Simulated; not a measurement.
# Sc2O2Re2, HSE06: a self-consistent calculation at fixed positions

Program: an electronic-structure code (development build), plane waves with its own PAW datasets. The cell is a known structure type with other elements put in, then strained and with its atoms displaced. It was generated, and needn't be a real material.

## Input

Lengths are in Å, energies in eV and positions fractional. Keys for the starting density, mixing and convergence are left out.

```yaml
crystal:
  lattice:
    - [3.611661, -0.03797, 0.027015]
    - [-0.03797, 3.569353, 0.01651]
    - [0.045734, 0.027949, 6.192295]
  atoms:
    - { symbol: Sc, position: [0.02204, 0.485764, 0.179118], spin: 0.0 }
    - { symbol: Sc, position: [0.507288, 0.003066, 0.840755], spin: 0.0 }
    - { symbol: O, position: [0.997397, 0.952392, 0.998185], spin: 0.0 }
    - { symbol: O, position: [0.528872, 0.46163, 0.016779], spin: 0.0 }
    - { symbol: Re, position: [0.996986, 0.497544, 0.612353], spin: 2.0 }
    - { symbol: Re, position: [0.541289, 0.048856, 0.36322], spin: 2.0 }
kpoints:
  mp_grid: { grid: [5, 5, 3], shift: [0, 0, 0] }
magnetization:
  spin_polarized: true
scf:
  occupations: { method: methfessel_paxton, width: 0.0273 }
hamiltonian:
  pseudopotentials: { kind: paw }
  xc: hse06
basis:
  ecutwfc: 420
```

## Result

- Free energy: -27143.3825 eV per cell, -4523.8971 eV per atom (its zero depends on the PAW datasets)
- Energy extrapolated to zero smearing: -27143.3825 eV per cell
- Valence electrons: 64
- k-points at the start of the run: 38
- Spin: collinear
- Total spin moment of the cell: about 2.0 μB

Electrons near each atom are the smooth valence density's integral over a sphere (radii in Å: Sc 1.40, O 0.95, Re 1.40). The spheres may overlap, only waves up to 11 Å⁻¹ are summed, and the values aren't ionic charges. The spin moments are the program's own, from other spheres that don't overlap.

| Atom | Electrons | Spin moment, μB |
|---|---|---|
| Sc 1 | 10.39 | 0.02 |
| Sc 2 | 10.20 | 0.01 |
| O 3 | 5.82 | 0.04 |
| O 4 | 5.82 | 0.02 |
| Re 5 | 13.43 | 0.80 |
| Re 6 | 13.49 | 0.78 |

Long-wave Fourier components of the smooth valence density, as its integral over the cell times exp(-iG·r), in electrons:

| h k l | d, Å | Re | Im |
|---|---|---|---|
| 0 0 1 | 6.192 | 2.01 | -2.51 |
| 1 0 0 | 3.611 | 0.42 | 3.02 |
| 0 1 0 | 3.569 | -0.52 | -3.68 |
| 1 0 1 | 3.140 | -1.16 | -0.09 |
| 0 1 1 | 3.104 | -0.57 | 2.11 |
| 1 0 -1 | 3.099 | -2.24 | -1.67 |
| 0 0 2 | 3.096 | 2.69 | 0.11 |
| 0 1 -1 | 3.079 | 4.20 | 1.38 |
| 1 -1 0 | 2.566 | -16.8 | -1.75 |
| 1 1 0 | 2.512 | -15.0 | 5.34 |
| 1 -1 1 | 2.373 | 11.3 | -1.25 |
| 1 0 2 | 2.368 | -1.13 | -18.5 |
| 1 -1 -1 | 2.367 | 10.2 | -2.40 |
| 0 1 2 | 2.349 | 0.54 | 21.6 |

This state isn't known to be the ground state.
